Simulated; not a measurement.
# Li2PbCd, r2SCAN with spin-orbit coupling: a self-consistent calculation at fixed positions

Program: an electronic-structure code (development build), plane waves with its own PAW datasets. The cell matches entry 1524769 of the Crystallography Open Database, at 0.996 times its volume per atom.

## Input

Lengths are in Å, energies in eV and positions fractional. Keys for the starting density, mixing and convergence are left out.

```yaml
crystal:
  lattice:
    - [0.0, 3.413522, 3.413522]
    - [3.413522, 0.0, 3.413522]
    - [3.413522, 3.413522, 0.0]
  atoms:
    - { symbol: Li, position: [0.25, 0.25, 0.25] }
    - { symbol: Pb, position: [0.0, 0.0, 0.0] }
    - { symbol: Cd, position: [0.75, 0.75, 0.75] }
    - { symbol: Li, position: [0.5, 0.5, 0.5] }
kpoints:
  mp_grid: { grid: [5, 5, 5], shift: [0.0, 0.0, 0.0] }
magnetization:
  noncollinear: true
  spin_orbit: true
scf:
  occupations: { method: fermi_dirac, width: 0.0196 }
hamiltonian:
  pseudopotentials: { kind: paw_fr }
  xc: r2scan
basis:
  ecutwfc: 500
```

## Result

- Free energy: -20558.9856 eV per cell, -5139.7464 eV per atom (its zero depends on the PAW datasets)
- Energy extrapolated to zero smearing: -20558.9850 eV per cell
- Valence electrons: 40
- k-points at the start of the run: 10
- Spin: spinor wavefunctions, with every site's spin moment under 0.01 μB

Electrons near each atom are the smooth valence density's integral over a sphere (radii in Å: Li 1.40, Pb 1.40, Cd 1.40). The spheres may overlap, only waves up to 11 Å⁻¹ are summed, and the values aren't ionic charges.

| Atom | Electrons |
|---|---|
| Li 1 | 2.57 |
| Pb 2 | 12.23 |
| Cd 3 | 18.79 |
| Li 4 | 2.50 |

Long-wave Fourier components of the smooth valence density, as its integral over the cell times exp(-iG·r), in electrons:

| h k l | d, Å | Re | Im |
|---|---|---|---|
| 0 0 1 | 3.942 | 7.51 | 13.6 |
| 0 1 0 | 3.942 | 7.51 | 13.6 |
| 1 0 0 | 3.942 | 7.51 | 13.6 |
| 1 1 1 | 3.942 | 7.51 | -13.6 |
| 0 1 1 | 3.413 | -6.05 | 0.00 |
| 1 0 1 | 3.413 | -6.05 | 0.00 |
| 1 1 0 | 3.413 | -6.05 | 0.00 |
| 0 1 -1 | 2.414 | 20.2 | 0.00 |
| 1 0 -1 | 2.414 | 20.2 | 0.00 |
| 1 1 2 | 2.414 | 20.2 | 0.00 |
| 1 -1 0 | 2.414 | 20.2 | 0.00 |
| 1 2 1 | 2.414 | 20.2 | 0.00 |
| 2 1 1 | 2.414 | 20.2 | 0.00 |
| 0 1 2 | 2.058 | 2.89 | -8.02 |

This state isn't known to be the ground state.
